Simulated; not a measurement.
# InCs2Cl6Na, r2SCAN: a self-consistent calculation at fixed positions

Program: an electronic-structure code (development build), plane waves with its own PAW datasets. The cell is a slab in vacuum. It was generated, and needn't be a real material.

## Input

Lengths are in Å, energies in eV and positions fractional. Keys for the starting density, mixing and convergence are left out.

```yaml
crystal:
  lattice:
    - [7.146186, 0.0, 0.0]
    - [3.920262, -6.417624, 0.0]
    - [0.0, 0.0, 21.8262843]
  atoms:
    - { symbol: In, position: [0.552601, 0.550126, 0.38943871] }
    - { symbol: Cs, position: [0.571912, 0.490976, 0.59896144] }
    - { symbol: Cs, position: [0.894167, 0.857039, 0.45436836] }
    - { symbol: Cl, position: [0.011813, 0.584333, 0.59184907] }
    - { symbol: Cl, position: [0.316767, 0.443173, 0.46081402] }
    - { symbol: Cl, position: [0.339566, 0.88863, 0.45452518] }
    - { symbol: Cl, position: [0.027224, 0.069638, 0.59251074] }
    - { symbol: Cl, position: [0.580294, 0.032279, 0.61056129] }
    - { symbol: Cl, position: [0.886406, 0.379692, 0.46186482] }
    - { symbol: Na, position: [0.178533, 0.234635, 0.53582226] }
kpoints:
  mp_grid: { grid: [3, 3, 1], shift: [0.0, 0.0, 0.0] }
magnetization:
  spin_polarized: false
scf:
  occupations: { method: fermi_dirac, width: 0.0259 }
  lower_state_search: "off"
hamiltonian:
  pseudopotentials: { kind: paw }
  xc: r2scan
efield:
  axis: 3
  dipole_correction: true
basis:
  ecutwfc: 500
```

## Result

- Free energy: -24986.3004 eV per cell, -2498.6300 eV per atom (its zero depends on the PAW datasets)
- Energy extrapolated to zero smearing: -24986.2811 eV per cell
- Valence electrons: 82
- k-points at the start of the run: 5
- Spin: not polarised

Electrons near each atom are the smooth valence density's integral over a sphere (radii in Å: In 1.40, Cs 1.40, Cl 1.28, Na 1.40). The spheres may overlap, only waves up to 11 Å⁻¹ are summed, and the values aren't ionic charges.

| Atom | Electrons |
|---|---|
| In 1 | 11.24 |
| Cs 2 | 6.69 |
| Cs 3 | 6.69 |
| Cl 4 | 6.09 |
| Cl 5 | 6.20 |
| Cl 6 | 6.19 |
| Cl 7 | 6.14 |
| Cl 8 | 6.02 |
| Cl 9 | 6.22 |
| Na 10 | 8.51 |

Long-wave Fourier components of the smooth valence density, as its integral over the cell times exp(-iG·r), in electrons:

| h k l | d, Å | Re | Im |
|---|---|---|---|
| 0 0 1 | 21.826 | -71.1 | 3.27 |
| 0 0 2 | 10.913 | 43.6 | -4.06 |
| 0 0 3 | 7.275 | -11.9 | 1.37 |
| 0 1 0 | 6.418 | -11.5 | -2.93 |
| 1 1 0 | 6.385 | 4.09 | -8.88 |
| 0 1 1 | 6.157 | 15.0 | 10.5 |
| 0 1 -1 | 6.157 | 3.52 | -3.56 |
| 1 1 1 | 6.128 | -6.16 | 0.90 |
| 1 1 -1 | 6.128 | 2.11 | 14.4 |
| 1 0 0 | 6.098 | -1.93 | -2.12 |
| 1 0 1 | 5.873 | -0.14 | 9.82 |
| 1 0 -1 | 5.873 | -1.03 | -2.55 |
| 0 1 2 | 5.532 | -13.2 | -15.0 |
| 0 1 -2 | 5.532 | 5.88 | 5.61 |

This state isn't known to be the ground state.
